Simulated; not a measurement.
# Cr2Te2, PBE with spin-orbit coupling: a self-consistent calculation at fixed positions

Program: an electronic-structure code (development build), plane waves with its own PAW datasets. The cell is a known structure type with other elements put in, at an estimated volume. It was generated, and needn't be a real material.

## Input

Lengths are in Å, energies in eV and positions fractional. Keys for the starting density, mixing and convergence are left out.

```yaml
crystal:
  lattice:
    - [1.947049, 3.372386, 0.0]
    - [-1.947049, 3.372386, 0.0]
    - [0.0, 0.0, 6.05156]
  atoms:
    - { symbol: Cr, position: [0.0, 0.0, 0.0], spin: 3, spin_axis: [0.0, 0.0, 1.0] }
    - { symbol: Cr, position: [0.0, 0.0, 0.5], spin: -3, spin_axis: [0.0, 0.0, 1.0] }
    - { symbol: Te, position: [0.33333, 0.33334, 0.25] }
    - { symbol: Te, position: [0.66666, 0.66667, 0.75] }
kpoints:
  mp_grid: { grid: [5, 5, 3], shift: [0.0, 0.0, 0.5] }
magnetization:
  noncollinear: true
  spin_orbit: true
scf:
  occupations: { method: fermi_dirac }
hamiltonian:
  pseudopotentials: { kind: paw_fr }
  xc: pbe
basis:
  ecutwfc: 420
```

## Result

- Free energy: -20720.8178 eV per cell, -5180.2045 eV per atom (its zero depends on the PAW datasets)
- Energy extrapolated to zero smearing: -20720.7555 eV per cell
- Valence electrons: 60
- k-points at the start of the run: 10
- Spin: spinor wavefunctions
- Total spin moment of the cell: about (0.0, 0.0, 0.0) μB

Electrons near each atom are the smooth valence density's integral over a sphere (radii in Å: Cr 1.40, Te 1.40). The spheres may overlap, only waves up to 11 Å⁻¹ are summed, and the values aren't ionic charges. The spin moments are the program's own, under a smooth weight round each atom that overlaps its neighbours', so an atom can show some of a neighbour's spin and they needn't add up to the total.

| Atom | Electrons | Spin moment (x, y, z), μB |
|---|---|---|
| Cr 1 | 13.34 | 0.00, 0.00, 2.69 |
| Cr 2 | 13.34 | 0.00, 0.00, -2.69 |
| Te 3 | 14.33 | 0.00, 0.00, 0.00 |
| Te 4 | 14.33 | 0.00, 0.00, 0.00 |

Long-wave Fourier components of the smooth valence density, as its integral over the cell times exp(-iG·r), in electrons:

| h k l | d, Å | Re | Im |
|---|---|---|---|
| 1 1 0 | 3.372 | 9.88 | 0.00 |
| 0 1 0 | 3.372 | 9.88 | 0.00 |
| 1 0 0 | 3.372 | 9.88 | 0.00 |
| 0 0 2 | 3.026 | -0.02 | 0.00 |
| 1 1 1 | 2.946 | 16.0 | 0.00 |
| 1 1 -1 | 2.946 | -16.0 | 0.00 |
| 0 1 1 | 2.946 | -16.0 | 0.00 |
| 0 1 -1 | 2.946 | 16.0 | 0.00 |
| 1 0 1 | 2.946 | -16.0 | 0.00 |
| 1 0 -1 | 2.946 | 16.0 | 0.00 |
| 0 1 2 | 2.252 | 21.9 | 0.00 |
| 0 1 -2 | 2.252 | 21.9 | 0.00 |
| 1 0 2 | 2.252 | 21.9 | 0.00 |
| 1 0 -2 | 2.252 | 21.9 | 0.00 |

A later search on this cell and these settings reached a state 15 meV per atom lower, so the state above isn't the ground state.
